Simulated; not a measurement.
# Sb2Mn2Yb, PBE: a self-consistent calculation at fixed positions

Program: an electronic-structure code (development build), plane waves with its own PAW datasets. The cell is a known structure type with other elements put in, then strained and with its atoms displaced. It was generated, and needn't be a real material.

## Input

Lengths are in Å, energies in eV and positions fractional. Keys for the starting density, mixing and convergence are left out.

```yaml
crystal:
  lattice:
    - [2.360993, 3.881876, -0.028365]
    - [-2.139874, 3.754213, -0.041302]
    - [0.021319, -0.066282, 7.513584]
  atoms:
    - { symbol: Sb, position: [0.322868, 0.40728, 0.27832] }
    - { symbol: Sb, position: [0.673324, 0.672562, 0.721452] }
    - { symbol: Mn, position: [0.359533, 0.309563, 0.597775] }
    - { symbol: Mn, position: [0.651397, 0.64085, 0.383176] }
    - { symbol: Yb, position: [0.945945, 0.98876, 0.985593] }
kpoints:
  mp_grid: { grid: [5, 5, 3], shift: [0.0, 0.5, 0.5] }
magnetization:
  spin_polarized: false
scf:
  occupations: { method: fermi_dirac }
  lower_state_search: "off"
hamiltonian:
  pseudopotentials: { kind: paw }
  xc: pbe
basis:
  ecutwfc: 420
```

## Result

- Free energy: -34559.7137 eV per cell, -6911.9427 eV per atom (its zero depends on the PAW datasets)
- Energy extrapolated to zero smearing: -34559.5200 eV per cell
- Valence electrons: 84
- k-points at the start of the run: 38
- Spin: not polarised

Electrons near each atom are the smooth valence density's integral over a sphere (radii in Å: Sb 1.40, Mn 1.40, Yb 1.40). The spheres may overlap, only waves up to 11 Å⁻¹ are summed, and the values aren't ionic charges.

| Atom | Electrons |
|---|---|
| Sb 1 | 13.39 |
| Sb 2 | 13.28 |
| Mn 3 | 14.37 |
| Mn 4 | 14.47 |
| Yb 5 | 21.94 |

Long-wave Fourier components of the smooth valence density, as its integral over the cell times exp(-iG·r), in electrons:

| h k l | d, Å | Re | Im |
|---|---|---|---|
| 0 0 1 | 7.513 | -4.67 | 0.69 |
| 1 0 0 | 3.974 | -6.69 | 6.69 |
| 1 1 0 | 3.813 | 0.87 | 8.10 |
| 0 1 0 | 3.779 | -7.04 | 2.98 |
| 0 0 2 | 3.756 | 3.61 | 3.93 |
| 1 0 -1 | 3.518 | 36.1 | 4.67 |
| 1 0 1 | 3.507 | 22.2 | 7.84 |
| 1 1 -1 | 3.425 | 19.8 | 10.8 |
| 0 1 -1 | 3.396 | 30.3 | -4.79 |
| 1 1 1 | 3.375 | 27.6 | 2.73 |
| 0 1 1 | 3.356 | 26.0 | 10.2 |
| 1 0 -2 | 2.735 | 29.5 | 0.56 |
| 1 0 2 | 2.725 | 7.85 | 6.34 |
| 1 1 -2 | 2.701 | 6.29 | 0.91 |

This state isn't known to be the ground state.
